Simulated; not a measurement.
# Cs4Sn2As4, r2SCAN: a self-consistent calculation at fixed positions

Program: an electronic-structure code (development build), plane waves with its own PAW datasets. The cell matches entry 1008524 of the Crystallography Open Database, at 1.048 times its volume per atom.

## Input

Lengths are in Å, energies in eV and positions fractional. Keys for the starting density, mixing and convergence are left out.

```yaml
crystal:
  lattice:
    - [0.0, 0.0, 7.061563]
    - [7.442926, -3.926871, 3.530782]
    - [7.442926, 3.926871, -3.530782]
  atoms:
    - { symbol: Cs, position: [0.34, 0.0129, 0.6929] }
    - { symbol: Cs, position: [0.66, 0.9871, 0.3071] }
    - { symbol: Cs, position: [0.16, 0.6929, 0.0129] }
    - { symbol: Cs, position: [0.84, 0.3071, 0.9871] }
    - { symbol: Sn, position: [0.25, 0.5, 0.5] }
    - { symbol: Sn, position: [0.75, 0.5, 0.5] }
    - { symbol: As, position: [0.3252, 0.773, 0.4234] }
    - { symbol: As, position: [0.6748, 0.227, 0.5766] }
    - { symbol: As, position: [0.1748, 0.4234, 0.773] }
    - { symbol: As, position: [0.8252, 0.5766, 0.227] }
kpoints:
  mp_grid: { grid: [4, 3, 3], shift: [0.5, 0.5, 0.5] }
magnetization:
  spin_polarized: false
scf:
  occupations: { method: fermi_dirac }
  lower_state_search: "off"
hamiltonian:
  pseudopotentials: { kind: paw }
  xc: r2scan
basis:
  ecutwfc: 500
```

## Result

- Free energy: -54285.1333 eV per cell, -5428.5133 eV per atom (its zero depends on the PAW datasets)
- Energy extrapolated to zero smearing: -54285.1328 eV per cell
- Valence electrons: 124
- k-points at the start of the run: 12
- Spin: not polarised

Electrons near each atom are the smooth valence density's integral over a sphere (radii in Å: Cs 1.40, Sn 1.40, As 1.40). The spheres may overlap, only waves up to 11 Å⁻¹ are summed, and the values aren't ionic charges.

| Atom | Electrons |
|---|---|
| Cs 1 | 6.68 |
| Cs 2 | 6.68 |
| Cs 3 | 6.68 |
| Cs 4 | 6.68 |
| Sn 5 | 12.24 |
| Sn 6 | 12.24 |
| As 7 | 14.03 |
| As 8 | 14.03 |
| As 9 | 14.03 |
| As 10 | 14.03 |

Long-wave Fourier components of the smooth valence density, as its integral over the cell times exp(-iG·r), in electrons:

| h k l | d, Å | Re | Im |
|---|---|---|---|
| 0 1 1 | 7.443 | 35.8 | 0.00 |
| 0 0 1 | 6.946 | -36.3 | 0.00 |
| 0 1 0 | 6.946 | -36.3 | 0.00 |
| 1 1 1 | 4.291 | -25.0 | 0.00 |
| 1 -1 -1 | 4.291 | 25.0 | 0.00 |
| 1 0 -2 | 4.291 | -25.0 | 0.00 |
| 1 2 0 | 4.291 | 25.0 | 0.00 |
| 0 1 2 | 4.195 | -23.8 | 0.00 |
| 0 2 1 | 4.195 | -23.8 | 0.00 |
| 0 1 -1 | 3.927 | -15.6 | 0.00 |
| 0 2 2 | 3.721 | -31.2 | 0.00 |
| 2 1 -1 | 3.531 | 42.7 | 0.00 |
| 0 0 2 | 3.473 | 11.1 | 0.00 |
| 0 2 0 | 3.473 | 11.1 | 0.00 |

This state isn't known to be the ground state.
